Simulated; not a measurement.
# Hg2I2, r2SCAN: a self-consistent calculation at fixed positions

Program: an electronic-structure code (development build), plane waves with its own PAW datasets. The cell is strained, with displaced atoms. It was generated, and needn't be a real material.

## Input

Lengths are in Å, energies in eV and positions fractional. Keys for the starting density, mixing and convergence are left out.

```yaml
crystal:
  lattice:
    - [-0.000873, 5.004718, 0.030116]
    - [4.970269, -0.000873, 0.013961]
    - [2.468095, 2.466105, -5.99865]
  atoms:
    - { symbol: Hg, position: [0.059797, 0.07556, 0.846317] }
    - { symbol: Hg, position: [0.902528, 0.90348, 0.207343] }
    - { symbol: I, position: [0.315048, 0.328281, 0.341465] }
    - { symbol: I, position: [0.679056, 0.731623, 0.700542] }
kpoints:
  mp_grid: { grid: [4, 4, 3], shift: [0.5, 0.5, 0.0] }
magnetization:
  spin_polarized: false
scf:
  occupations: { method: gaussian, width: 0.286 }
  lower_state_search: "off"
hamiltonian:
  pseudopotentials: { kind: paw }
  xc: r2scan
basis:
  ecutwfc: 500
```

## Result

- Free energy: -42710.9164 eV per cell, -10677.7291 eV per atom (its zero depends on the PAW datasets)
- Energy extrapolated to zero smearing: -42710.9164 eV per cell
- Valence electrons: 74
- k-points at the start of the run: 24
- Spin: not polarised

Electrons near each atom are the smooth valence density's integral over a sphere (radii in Å: Hg 1.40, I 1.40). The spheres may overlap, only waves up to 11 Å⁻¹ are summed, and the values aren't ionic charges.

| Atom | Electrons |
|---|---|
| Hg 1 | 18.85 |
| Hg 2 | 18.84 |
| I 3 | 15.05 |
| I 4 | 15.05 |

Long-wave Fourier components of the smooth valence density, as the integral over the cell of the density times exp(-iG·r), in electrons:

| h k l | d, Å | Re | Im |
|---|---|---|---|
| 0 0 1 | 6.020 | 2.10 | -0.84 |
| 1 0 0 | 4.641 | 17.1 | 3.13 |
| 0 1 0 | 4.603 | 19.6 | 3.28 |
| 1 0 1 | 4.602 | 8.63 | 0.66 |
| 0 1 1 | 4.585 | 7.89 | 3.43 |
| 1 -1 0 | 3.527 | 50.2 | 6.13 |
| 1 1 1 | 3.526 | 48.1 | -5.84 |
| 1 0 -1 | 3.149 | 19.6 | 2.79 |
| 0 1 -1 | 3.131 | 18.3 | -1.75 |
| 0 1 2 | 3.114 | 13.8 | -7.47 |
| 1 0 2 | 3.113 | 14.7 | -3.83 |
| 1 1 0 | 3.059 | -2.20 | 4.98 |
| 1 -1 -1 | 3.049 | 5.52 | 0.46 |
| 1 -1 1 | 3.037 | -1.24 | -1.95 |

This state isn't known to be the ground state.
